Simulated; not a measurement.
# N3Bi3Ca9, r2SCAN: a self-consistent calculation at fixed positions

Program: an electronic-structure code (development build), plane waves with its own PAW datasets. The cell is a slab in vacuum. It was generated, and needn't be a real material.

## Input

Lengths are in Å, energies in eV and positions fractional. Keys for the starting density, mixing and convergence are left out.

```yaml
crystal:
  lattice:
    - [4.91206, 0.0, 0.0]
    - [0.260892, 4.986288, 0.0]
    - [0.0, 0.0, 25.393696]
  atoms:
    - { symbol: "N", position: [0.511105, 0.508106, 0.044875] }
    - { symbol: "N", position: [0.534758, 0.498537, 0.237781] }
    - { symbol: "N", position: [0.482829, 0.47367, 0.430541] }
    - { symbol: Bi, position: [0.977303, 0.974722, 0.133851] }
    - { symbol: Bi, position: [0.96631, 0.010638, 0.331683] }
    - { symbol: Bi, position: [0.054004, 0.963153, 0.523995] }
    - { symbol: Ca, position: [0.491286, 0.498314, 0.144324] }
    - { symbol: Ca, position: [0.534569, 0.512644, 0.330078] }
    - { symbol: Ca, position: [0.489174, 0.470079, 0.52127] }
    - { symbol: Ca, position: [0.00074, 0.505328, 0.052367] }
    - { symbol: Ca, position: [0.02298, 0.517747, 0.238738] }
    - { symbol: Ca, position: [0.007082, 0.518173, 0.426338] }
    - { symbol: Ca, position: [0.495327, 0.975972, 0.045569] }
    - { symbol: Ca, position: [0.508924, 0.012802, 0.238689] }
    - { symbol: Ca, position: [0.563013, 0.978803, 0.435387] }
kpoints:
  mp_grid: { grid: [4, 4, 1], shift: [0.0, 0.5, 0.0] }
magnetization:
  spin_polarized: false
scf:
  occupations: { method: fermi_dirac }
  lower_state_search: "off"
hamiltonian:
  pseudopotentials: { kind: paw }
  xc: r2scan
basis:
  ecutwfc: 500
```

## Result

- Free energy: -54796.8046 eV per cell, -3653.1203 eV per atom (its zero depends on the PAW datasets)
- Energy extrapolated to zero smearing: -54796.7497 eV per cell
- Valence electrons: 150
- k-points at the start of the run: 8
- Spin: not polarised

Electrons near each atom are the smooth valence density's integral over a sphere (radii in Å: N 1.02, Bi 1.40, Ca 1.40). The spheres may overlap, only waves up to 11 Å⁻¹ are summed, and the values aren't ionic charges.

| Atom | Electrons |
|---|---|
| N 1 | 4.67 |
| N 2 | 4.79 |
| N 3 | 4.75 |
| Bi 4 | 13.04 |
| Bi 5 | 13.04 |
| Bi 6 | 12.96 |
| Ca 7 | 8.52 |
| Ca 8 | 8.52 |
| Ca 9 | 8.46 |
| Ca 10 | 8.50 |
| Ca 11 | 8.50 |
| Ca 12 | 8.52 |
| Ca 13 | 8.48 |
| Ca 14 | 8.49 |
| Ca 15 | 8.49 |

Long-wave Fourier components of the smooth valence density, as its integral over the cell times exp(-iG·r), in electrons:

| h k l | d, Å | Re | Im |
|---|---|---|---|
| 0 0 1 | 25.394 | -17.7 | -79.4 |
| 0 0 2 | 12.697 | 18.0 | -8.81 |
| 0 0 3 | 8.465 | -14.3 | -19.0 |
| 0 0 4 | 6.348 | 13.1 | -16.7 |
| 0 0 5 | 5.079 | -13.4 | -8.56 |
| 0 1 0 | 4.986 | -2.14 | 5.90 |
| 1 0 0 | 4.905 | -1.98 | 3.47 |
| 0 1 1 | 4.893 | -1.93 | 3.89 |
| 0 1 -1 | 4.893 | -6.10 | -2.71 |
| 1 0 1 | 4.816 | 2.58 | 3.05 |
| 1 0 -1 | 4.816 | -9.99 | -0.25 |
| 0 1 2 | 4.641 | 3.12 | 0.61 |
| 0 1 -2 | 4.641 | -1.70 | 5.20 |
| 1 0 2 | 4.576 | -5.96 | -6.93 |

This state isn't known to be the ground state.
